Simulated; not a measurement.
# FeSi, a composed functional: a self-consistent calculation at fixed positions

Program: an electronic-structure code (development build), plane waves with its own PAW datasets. The cell is a crystal's, with a point defect. It was generated, and needn't be a real material.

## Input

Lengths are in Å, energies in eV and positions fractional. Keys for the starting density, mixing and convergence are left out.

```yaml
crystal:
  lattice:
    - [2.983003, -0.028807, -0.002001]
    - [-0.028807, 2.951618, -0.021991]
    - [-0.002309, -0.025371, 3.542704]
  atoms:
    - { symbol: Fe, position: [0.949228, 0.966896, 0.008813] }
    - { symbol: Si, position: [0.517574, 0.532028, 0.549393] }
kpoints:
  mp_grid: { grid: [4, 4, 3], shift: [0, 0, 0] }
magnetization:
  spin_polarized: false
scf:
  occupations: { method: fermi_dirac }
hamiltonian:
  pseudopotentials: { kind: paw }
  xc: { exchange: pbe, correlation: pbe, exx: { coeff: 0.13 } }
basis:
  ecutwfc: 420
```

## Result

The hybrid ran on the mesh above. Its free energy and density were then corrected to a 6×6×5 mesh, by adding the change that a PBE run showed between the two meshes.

- Free energy: -5114.1346 eV per cell, -2557.0673 eV per atom (its zero depends on the PAW datasets)
- Valence electrons: 20
- k-points at the start of the run: 26
- Spin: not polarised

Electrons near each atom are the smooth valence density's integral over a sphere (radii in Å: Fe 1.40, Si 1.40). The spheres may overlap, only waves up to 11 Å⁻¹ are summed, and the values aren't ionic charges.

| Atom | Electrons |
|---|---|
| Fe 1 | 15.49 |
| Si 2 | 3.10 |

Long-wave Fourier components of the smooth valence density, as its integral over the cell times exp(-iG·r), in electrons:

| h k l | d, Å | Re | Im |
|---|---|---|---|
| 0 0 1 | 3.542 | 11.1 | -0.19 |
| 1 0 0 | 2.983 | 9.83 | 3.74 |
| 0 1 0 | 2.951 | 10.1 | 2.59 |
| 0 1 -1 | 2.284 | 9.35 | 2.47 |
| 1 0 -1 | 2.283 | 9.01 | 3.48 |
| 1 0 1 | 2.280 | 9.27 | 2.38 |
| 0 1 1 | 2.251 | 9.34 | 1.34 |
| 1 -1 0 | 2.118 | 8.88 | 0.99 |
| 1 1 0 | 2.078 | 7.51 | 4.35 |
| 1 -1 1 | 1.826 | 7.74 | 0.41 |
| 1 -1 -1 | 1.811 | 7.58 | 1.30 |
| 1 1 -1 | 1.801 | 6.41 | 4.17 |
| 1 1 1 | 1.783 | 6.76 | 3.31 |
| 0 0 2 | 1.771 | 7.22 | -0.74 |

This state isn't known to be the ground state.
